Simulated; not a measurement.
# O3PbTi, r2SCAN +U: a self-consistent calculation at fixed positions

Program: an electronic-structure code (development build), plane waves with its own PAW datasets. The cell is strained, with displaced atoms. It was generated, and needn't be a real material.

## Input

Lengths are in Å, energies in eV and positions fractional. Keys for the starting density, mixing and convergence are left out.

```yaml
crystal:
  lattice:
    - [3.8889767, -0.05412146, -0.00456598]
    - [-0.05412146, 3.92753321, -0.04052429]
    - [-0.00483603, -0.04292114, 4.07200568]
  atoms:
    - { symbol: O, position: [0.52146638, 0.99290622, 0.6308061] }
    - { symbol: O, position: [0.98183641, 0.49473387, 0.62057947] }
    - { symbol: O, position: [0.48609316, 0.48791191, 0.13657273] }
    - { symbol: Pb, position: [0.01433246, 0.00471009, 0.99738971] }
    - { symbol: Ti, position: [0.46815039, 0.49237678, 0.5100076] }
kpoints:
  mp_grid: { grid: [5, 5, 5], shift: [0.5, 0.0, 0.5] }
magnetization:
  spin_polarized: true
scf:
  occupations: { method: fermi_dirac, width: 0.0107 }
hamiltonian:
  pseudopotentials: { kind: paw }
  xc: r2scan
  hubbard:
    projectors: all-electron-ortho-atomic
    sites: [{ species: Ti, l: d, u_eff: 2.96 }]
basis:
  ecutwfc: 500
```

## Result

- Free energy: -16132.1626 eV per cell, -3226.4325 eV per atom (its zero depends on the PAW datasets)
- Energy extrapolated to zero smearing: -16132.1626 eV per cell
- Valence electrons: 44
- k-points at the start of the run: 63
- Spin: collinear, with every site's spin moment under 0.01 μB

Electrons near each atom are the smooth valence density's integral over a sphere (radii in Å: O 0.95, Pb 1.40, Ti 1.40). The spheres may overlap, only waves up to 11 Å⁻¹ are summed, and the values aren't ionic charges.

| Atom | Electrons |
|---|---|
| O 1 | 5.75 |
| O 2 | 5.76 |
| O 3 | 6.01 |
| Pb 4 | 11.87 |
| Ti 5 | 12.87 |

Eigenvalues of the Hubbard occupation matrices (spin up; spin down):

- Ti 5 3d: 0.12 0.22 0.22 0.25 0.34; 0.12 0.22 0.22 0.25 0.34

Long-wave Fourier components of the smooth valence density, as the integral over the cell of the density times exp(-iG·r), in electrons:

| h k l | d, Å | Re | Im |
|---|---|---|---|
| 0 0 1 | 4.071 | -3.12 | 4.14 |
| 0 1 0 | 3.926 | -4.28 | -1.01 |
| 1 0 0 | 3.888 | -4.13 | -1.68 |
| 0 1 -1 | 2.856 | 11.6 | -3.27 |
| 1 0 -1 | 2.816 | 11.6 | -3.02 |
| 1 0 1 | 2.808 | 9.61 | 2.45 |
| 1 -1 0 | 2.801 | 9.35 | 1.09 |
| 0 1 1 | 2.797 | 10.8 | 2.98 |
| 1 1 0 | 2.725 | 8.86 | 1.28 |
| 1 -1 1 | 2.322 | 7.07 | -9.02 |
| 1 -1 -1 | 2.294 | 7.55 | 6.11 |
| 1 1 -1 | 2.282 | 6.75 | 5.97 |
| 1 1 1 | 2.248 | 7.56 | -8.77 |
| 0 0 2 | 2.036 | 8.67 | -9.92 |

This state isn't known to be the ground state.
